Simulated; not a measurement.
# As2Mn2YbS, r2SCAN: a self-consistent calculation at fixed positions

Program: an electronic-structure code (development build), plane waves with its own PAW datasets. The cell is a crystal's, with a point defect. It was generated, and needn't be a real material.

## Input

Lengths are in Å, energies in eV and positions fractional. Keys for the starting density, mixing and convergence are left out.

```yaml
crystal:
  lattice:
    - [2.296867, 3.969086, -0.005383]
    - [-2.2846, 3.962004, -0.000801]
    - [-0.007551, -0.005884, 7.539494]
  atoms:
    - { symbol: As, position: [0.335675, 0.3422, 0.251086] }
    - { symbol: As, position: [0.677723, 0.659949, 0.742683] }
    - { symbol: Mn, position: [0.303198, 0.357584, 0.628351] }
    - { symbol: Mn, position: [0.695972, 0.661098, 0.368068] }
    - { symbol: Yb, position: [5.5e-05, 0.994636, 0.00538] }
    - { symbol: S, position: [0.053887, 0.903914, 0.436327] }
kpoints:
  mp_grid: { grid: [5, 5, 3], shift: [0.0, 0.5, 0.0] }
magnetization:
  spin_polarized: false
scf:
  occupations: { method: fermi_dirac }
  lower_state_search: standard
hamiltonian:
  pseudopotentials: { kind: paw }
  xc: r2scan
total_charge: -2
basis:
  ecutwfc: 500
```

## Result

- Free energy: -32226.6518 eV per cell, -5371.1086 eV per atom (its zero depends on the PAW datasets)
- Energy extrapolated to zero smearing: -32226.4996 eV per cell
- Valence electrons: 92
- k-points at the start of the run: 38
- Spin: not polarised

Electrons near each atom are the smooth valence density's integral over a sphere (radii in Å: As 1.40, Mn 1.40, Yb 1.40, S 1.32). The spheres may overlap, only waves up to 11 Å⁻¹ are summed, and the values aren't ionic charges.

| Atom | Electrons |
|---|---|
| As 1 | 14.16 |
| As 2 | 14.12 |
| Mn 3 | 14.19 |
| Mn 4 | 14.33 |
| Yb 5 | 22.06 |
| S 6 | 5.41 |

Long-wave Fourier components of the smooth valence density, as its integral over the cell times exp(-iG·r), in electrons:

| h k l | d, Å | Re | Im |
|---|---|---|---|
| 0 0 1 | 7.540 | -2.62 | -3.02 |
| 1 0 0 | 3.972 | 3.25 | -0.76 |
| 1 1 0 | 3.966 | -2.78 | 2.91 |
| 0 1 0 | 3.962 | -4.73 | 3.70 |
| 0 0 2 | 3.770 | -3.67 | 0.34 |
| 1 0 -1 | 3.518 | 24.5 | 1.66 |
| 1 1 -1 | 3.512 | 17.9 | 1.45 |
| 1 0 1 | 3.511 | 16.1 | -0.10 |
| 0 1 1 | 3.509 | 20.2 | -4.14 |
| 1 1 1 | 3.507 | 30.3 | -2.37 |
| 0 1 -1 | 3.506 | 28.9 | 0.41 |
| 1 0 -2 | 2.738 | 43.5 | -1.96 |
| 1 1 -2 | 2.734 | 12.1 | 0.83 |
| 0 1 2 | 2.732 | 11.8 | 2.63 |

This state isn't known to be the ground state.
